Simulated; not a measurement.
# Bi8Mn2S14, revPBE: a self-consistent calculation at fixed positions

Program: an electronic-structure code (development build), plane waves with its own PAW datasets. The cell is strained, with displaced atoms. It was generated, and needn't be a real material.

## Input

Lengths are in Å, energies in eV and positions fractional. Keys for the starting density, mixing and convergence are left out.

```yaml
crystal:
  lattice:
    - [-0.056098, 7.975535, -0.055535]
    - [6.480299, -2.039511, -0.013715]
    - [3.065945, 0.058732, -11.498763]
  atoms:
    - { symbol: Bi, position: [0.038506, 0.2332, 0.11464] }
    - { symbol: Bi, position: [0.594305, 0.240499, 0.0788] }
    - { symbol: Bi, position: [0.463324, 0.751985, 0.91614] }
    - { symbol: Bi, position: [0.949468, 0.763409, 0.928754] }
    - { symbol: Bi, position: [0.194305, 0.639196, 0.371939] }
    - { symbol: Bi, position: [0.659825, 0.621578, 0.327748] }
    - { symbol: Bi, position: [0.345767, 0.362586, 0.639156] }
    - { symbol: Bi, position: [0.880383, 0.408462, 0.647364] }
    - { symbol: Mn, position: [0.995613, 0.007889, 0.503999], spin: 4.5 }
    - { symbol: Mn, position: [0.472904, 0.992651, 0.52463], spin: -4.5 }
    - { symbol: S, position: [0.499764, 0.879816, 0.310037] }
    - { symbol: S, position: [0.990308, 0.910444, 0.309588] }
    - { symbol: S, position: [0.988529, 0.998319, 0.734798] }
    - { symbol: S, position: [0.523145, 0.020236, 0.735467] }
    - { symbol: S, position: [0.173138, 0.56228, 0.841965] }
    - { symbol: S, position: [0.627104, 0.534653, 0.86819] }
    - { symbol: S, position: [0.398943, 0.514159, 0.134291] }
    - { symbol: S, position: [0.908731, 0.531706, 0.139441] }
    - { symbol: S, position: [0.171012, 0.706056, 0.541211] }
    - { symbol: S, position: [0.632441, 0.713457, 0.563381] }
    - { symbol: S, position: [0.329482, 0.29184, 0.446359] }
    - { symbol: S, position: [0.84736, 0.366858, 0.438918] }
    - { symbol: S, position: [0.259727, 0.020719, 0.036025] }
    - { symbol: S, position: [0.705684, 0.960645, 0.006602] }
kpoints:
  mp_grid: { grid: [3, 3, 2], shift: [0.0, 0.5, 0.5] }
magnetization:
  spin_polarized: true
scf:
  occupations: { method: fermi_dirac }
hamiltonian:
  pseudopotentials: { kind: paw }
  xc: revpbe
basis:
  ecutwfc: 420
```

## Result

- Free energy: -119729.3509 eV per cell, -4988.7230 eV per atom (its zero depends on the PAW datasets)
- Energy extrapolated to zero smearing: -119729.3107 eV per cell
- Valence electrons: 234
- k-points at the start of the run: 9
- Spin: collinear

Electrons near each atom are the smooth valence density's integral over a sphere (radii in Å: Bi 1.40, Mn 1.40, S 1.32). The spheres may overlap, only waves up to 11 Å⁻¹ are summed, and the values aren't ionic charges. The spin moments are the program's own, from other spheres that don't overlap.

| Atom | Electrons | Spin moment, μB |
|---|---|---|
| Bi 1 | 12.62 | 0.00 |
| Bi 2 | 12.65 | 0.00 |
| Bi 3 | 13.03 | 0.00 |
| Bi 4 | 12.76 | 0.00 |
| Bi 5 | 13.04 | 0.00 |
| Bi 6 | 12.69 | 0.00 |
| Bi 7 | 12.67 | 0.01 |
| Bi 8 | 12.62 | -0.02 |
| Mn 9 | 13.72 | 4.27 |
| Mn 10 | 13.85 | -4.19 |
| S 11 | 5.46 | -0.01 |
| S 12 | 5.32 | 0.01 |
| S 13 | 5.30 | 0.01 |
| S 14 | 5.34 | -0.04 |
| S 15 | 5.23 | 0.00 |
| S 16 | 5.38 | 0.00 |
| S 17 | 5.22 | 0.00 |
| S 18 | 5.34 | 0.00 |
| S 19 | 5.67 | -0.01 |
| S 20 | 5.25 | 0.01 |
| S 21 | 5.40 | 0.01 |
| S 22 | 5.34 | 0.00 |
| S 23 | 5.20 | 0.00 |
| S 24 | 5.39 | 0.00 |

Long-wave Fourier components of the smooth valence density, as its integral over the cell times exp(-iG·r), in electrons:

| h k l | d, Å | Re | Im |
|---|---|---|---|
| 0 0 1 | 11.485 | -15.5 | -1.49 |
| 1 0 0 | 7.558 | -2.04 | -0.84 |
| 1 0 1 | 6.601 | -1.00 | 9.39 |
| 0 1 0 | 6.240 | -4.27 | 13.7 |
| 0 1 1 | 6.207 | -2.21 | 4.34 |
| 1 0 -1 | 6.061 | -5.53 | 14.4 |
| 1 -1 0 | 5.807 | -0.11 | 3.43 |
| 0 0 2 | 5.742 | 38.3 | -5.81 |
| 1 -1 -1 | 5.585 | 0.73 | 2.72 |
| 0 1 -1 | 4.965 | -3.36 | -2.01 |
| 0 1 2 | 4.915 | -35.8 | -2.60 |
| 1 -1 1 | 4.856 | 2.08 | -3.04 |
| 1 0 2 | 4.791 | -0.74 | -7.42 |
| 1 -1 -2 | 4.489 | -3.87 | -8.80 |

This state isn't known to be the ground state.
